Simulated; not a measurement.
# Tb3Mn3SiGa2, PBE: a self-consistent calculation at fixed positions

Program: an electronic-structure code (development build), plane waves with its own PAW datasets. The cell matches entry 1532926 of the Crystallography Open Database, at 1.016 times its volume per atom.

## Input

Lengths are in Å, energies in eV and positions fractional. Keys for the starting density, mixing and convergence are left out.

```yaml
crystal:
  lattice:
    - [7.02828225, 0.0, 0.0]
    - [-3.51414112, 6.08667341, 0.0]
    - [0.0, 0.0, 4.29740748]
  atoms:
    - { symbol: Tb, position: [0.564, 0.0, 0.5], spin: 6.0 }
    - { symbol: Tb, position: [0.436, 0.436, 0.5], spin: 6.0 }
    - { symbol: Tb, position: [0.0, 0.564, 0.5], spin: 6.0 }
    - { symbol: Mn, position: [0.244, 0.0, 0.0], spin: 4.5 }
    - { symbol: Mn, position: [0.756, 0.756, 0.0], spin: 4.5 }
    - { symbol: Mn, position: [0.0, 0.244, 0.0], spin: 4.5 }
    - { symbol: Si, position: [0.0, 0.0, 0.5] }
    - { symbol: Ga, position: [0.3333, 0.6667, 0.0] }
    - { symbol: Ga, position: [0.6667, 0.3333, 0.0] }
kpoints:
  mp_grid: { grid: [3, 3, 4], shift: [0.0, 0.0, 0.0] }
magnetization:
  spin_polarized: true
scf:
  occupations: { method: gaussian, width: 0.0318 }
hamiltonian:
  pseudopotentials: { kind: paw }
  xc: pbe
basis:
  ecutwfc: 420
```

## Result

- Free energy: -49731.8929 eV per cell, -5525.7659 eV per atom (its zero depends on the PAW datasets)
- Energy extrapolated to zero smearing: -49731.8912 eV per cell
- Valence electrons: 132
- k-points at the start of the run: 19 (the crystal's symmetry wasn't imposed)
- Spin: collinear
- Total spin moment of the cell: about 2.3 μB

Electrons near each atom are the smooth valence density's integral over a sphere (radii in Å: Tb 1.40, Mn 1.40, Si 1.40, Ga 1.40). The spheres may overlap, only waves up to 11 Å⁻¹ are summed, and the values aren't ionic charges. The spin moments are the program's own, from other spheres that don't overlap.

| Atom | Electrons | Spin moment, μB |
|---|---|---|
| Tb 1 | 16.78 | 5.91 |
| Tb 2 | 16.78 | 5.91 |
| Tb 3 | 16.78 | -5.91 |
| Mn 4 | 14.12 | -3.55 |
| Mn 5 | 14.12 | -3.56 |
| Mn 6 | 14.12 | 3.53 |
| Si 7 | 3.20 | 0.02 |
| Ga 8 | 12.30 | 0.02 |
| Ga 9 | 12.30 | 0.02 |

Long-wave Fourier components of the smooth valence density, as its integral over the cell times exp(-iG·r), in electrons:

| h k l | d, Å | Re | Im |
|---|---|---|---|
| 0 1 0 | 6.087 | -8.02 | 0.01 |
| 1 0 0 | 6.087 | -8.01 | 0.00 |
| 1 -1 0 | 6.087 | -8.03 | -0.01 |
| 0 0 1 | 4.297 | 13.1 | 0.00 |
| 1 1 0 | 3.514 | -3.72 | -2.37 |
| 1 -2 0 | 3.514 | -3.73 | -2.39 |
| 2 -1 0 | 3.514 | -3.72 | 2.36 |
| 0 1 1 | 3.511 | 11.4 | 0.01 |
| 0 1 -1 | 3.511 | 11.5 | 0.02 |
| 1 0 1 | 3.511 | 11.5 | 0.00 |
| 1 0 -1 | 3.511 | 11.5 | 0.00 |
| 1 -1 1 | 3.511 | 11.4 | -0.01 |
| 1 -1 -1 | 3.511 | 11.4 | -0.02 |
| 0 2 0 | 3.043 | 9.28 | -0.02 |

This state isn't known to be the ground state. An open f shell has many self-consistent states, and a run often ends in a higher one.
